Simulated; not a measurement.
# Al2Si2Na2, PBE: a self-consistent calculation at fixed positions

Program: an electronic-structure code (development build), plane waves with its own PAW datasets. The cell is strained, with displaced atoms. It was generated, and needn't be a real material.

## Input

Lengths are in Å, energies in eV and positions fractional. Keys for the starting density, mixing and convergence are left out.

```yaml
crystal:
  lattice:
    - [4.028754, -0.023817, 0.012711]
    - [-0.023817, 4.04081, -0.000235]
    - [0.022684, -0.000419, 7.136697]
  atoms:
    - { symbol: Al, position: [0.743619, 0.246576, 0.995596] }
    - { symbol: Al, position: [0.239755, 0.769708, 0.996517] }
    - { symbol: Si, position: [0.257407, 0.247915, 0.229114] }
    - { symbol: Si, position: [0.761629, 0.746773, 0.778501] }
    - { symbol: Na, position: [0.249099, 0.256058, 0.620691] }
    - { symbol: Na, position: [0.754958, 0.75275, 0.379966] }
kpoints:
  mp_grid: { grid: [5, 5, 3], shift: [0.5, 0.5, 0.0] }
magnetization:
  spin_polarized: false
scf:
  occupations: { method: fermi_dirac }
  lower_state_search: "off"
hamiltonian:
  pseudopotentials: { kind: paw }
  xc: pbe
basis:
  ecutwfc: 420
```

## Result

- Free energy: -5319.8348 eV per cell, -886.6391 eV per atom (its zero depends on the PAW datasets)
- Energy extrapolated to zero smearing: -5319.8322 eV per cell
- Valence electrons: 32
- k-points at the start of the run: 38
- Spin: not polarised

Electrons near each atom are the smooth valence density's integral over a sphere (radii in Å: Al 1.40, Si 1.40, Na 1.40). The spheres may overlap, only waves up to 11 Å⁻¹ are summed, and the values aren't ionic charges.

| Atom | Electrons |
|---|---|
| Al 1 | 2.20 |
| Al 2 | 2.20 |
| Si 3 | 3.34 |
| Si 4 | 3.42 |
| Na 5 | 8.35 |
| Na 6 | 8.34 |

Long-wave Fourier components of the smooth valence density, as the integral over the cell of the density times exp(-iG·r), in electrons:

| h k l | d, Å | Re | Im |
|---|---|---|---|
| 0 0 1 | 7.137 | -6.58 | 0.10 |
| 0 1 0 | 4.041 | 0.02 | 0.01 |
| 1 0 0 | 4.029 | 0.36 | 0.00 |
| 0 0 2 | 3.568 | -0.66 | 0.23 |
| 1 0 1 | 3.518 | 6.23 | 0.14 |
| 0 1 -1 | 3.516 | -6.15 | 0.37 |
| 0 1 1 | 3.516 | 6.62 | -0.28 |
| 1 0 -1 | 3.499 | -6.56 | -0.02 |
| 1 -1 0 | 2.870 | 14.2 | -0.06 |
| 1 1 0 | 2.836 | -14.1 | 0.61 |
| 1 0 2 | 2.679 | -13.1 | 0.28 |
| 0 1 -2 | 2.675 | 13.2 | -0.28 |
| 0 1 2 | 2.675 | -13.1 | 0.39 |
| 1 -1 1 | 2.667 | -9.70 | -0.21 |

This state isn't known to be the ground state.
